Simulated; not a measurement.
# K3P3Na3, PBE: a self-consistent calculation at fixed positions

Program: an electronic-structure code (development build), plane waves with its own PAW datasets. The cell is a known structure type with other elements put in, at an estimated volume. It was generated, and needn't be a real material.

## Input

Lengths are in Å, energies in eV and positions fractional. Keys for the starting density, mixing and convergence are left out.

```yaml
crystal:
  lattice:
    - [3.976438, 6.887391, 0.0]
    - [-3.976438, 6.887391, 0.0]
    - [0.0, 0.0, 4.683583]
  atoms:
    - { symbol: K, position: [0.58525, 0.41475, 0.5] }
    - { symbol: K, position: [0.41475, 0.0, 0.5] }
    - { symbol: K, position: [0.0, 0.58525, 0.5] }
    - { symbol: P, position: [0.33333, 0.33334, 0.0] }
    - { symbol: P, position: [0.66667, 0.66666, 0.0] }
    - { symbol: Na, position: [0.238, 0.762, 0.0] }
    - { symbol: Na, position: [0.762, 0.0, 0.0] }
    - { symbol: Na, position: [0.0, 0.238, 0.0] }
    - { symbol: P, position: [0.0, 0.0, 0.5] }
kpoints:
  mp_grid: { grid: [3, 3, 4], shift: [0.0, 0.0, 0.0] }
magnetization:
  spin_polarized: false
scf:
  occupations: { method: fermi_dirac }
  lower_state_search: "off"
hamiltonian:
  pseudopotentials: { kind: paw }
  xc: pbe
basis:
  ecutwfc: 420
```

## Result

- Free energy: -11340.7389 eV per cell, -1260.0821 eV per atom (its zero depends on the PAW datasets)
- Energy extrapolated to zero smearing: -11340.5305 eV per cell
- Valence electrons: 69
- k-points at the start of the run: 9
- Spin: not polarised

Electrons near each atom are the smooth valence density's integral over a sphere (radii in Å: K 1.40, P 1.39, Na 1.40). The spheres may overlap, only waves up to 11 Å⁻¹ are summed, and the values aren't ionic charges.

| Atom | Electrons |
|---|---|
| K 1 | 7.86 |
| K 2 | 7.86 |
| K 3 | 7.86 |
| P 4 | 4.13 |
| P 5 | 4.13 |
| Na 6 | 8.27 |
| Na 7 | 8.27 |
| Na 8 | 8.27 |
| P 9 | 4.22 |

Long-wave Fourier components of the smooth valence density, as its integral over the cell times exp(-iG·r), in electrons:

| h k l | d, Å | Re | Im |
|---|---|---|---|
| 1 1 0 | 6.887 | 3.93 | 0.00 |
| 0 1 0 | 6.887 | 3.93 | 0.00 |
| 1 0 0 | 6.887 | 3.93 | 0.00 |
| 0 0 1 | 4.684 | 6.10 | 0.00 |
| 1 2 0 | 3.976 | -5.04 | 1.70 |
| 2 1 0 | 3.976 | -5.04 | -1.70 |
| 1 -1 0 | 3.976 | -5.04 | 1.70 |
| 1 1 1 | 3.873 | 7.08 | 0.00 |
| 1 1 -1 | 3.873 | 7.08 | 0.00 |
| 0 1 1 | 3.873 | 7.08 | 0.00 |
| 0 1 -1 | 3.873 | 7.08 | 0.00 |
| 1 0 1 | 3.873 | 7.08 | 0.00 |
| 1 0 -1 | 3.873 | 7.08 | 0.00 |
| 2 2 0 | 3.444 | 4.31 | 0.00 |

This state isn't known to be the ground state.
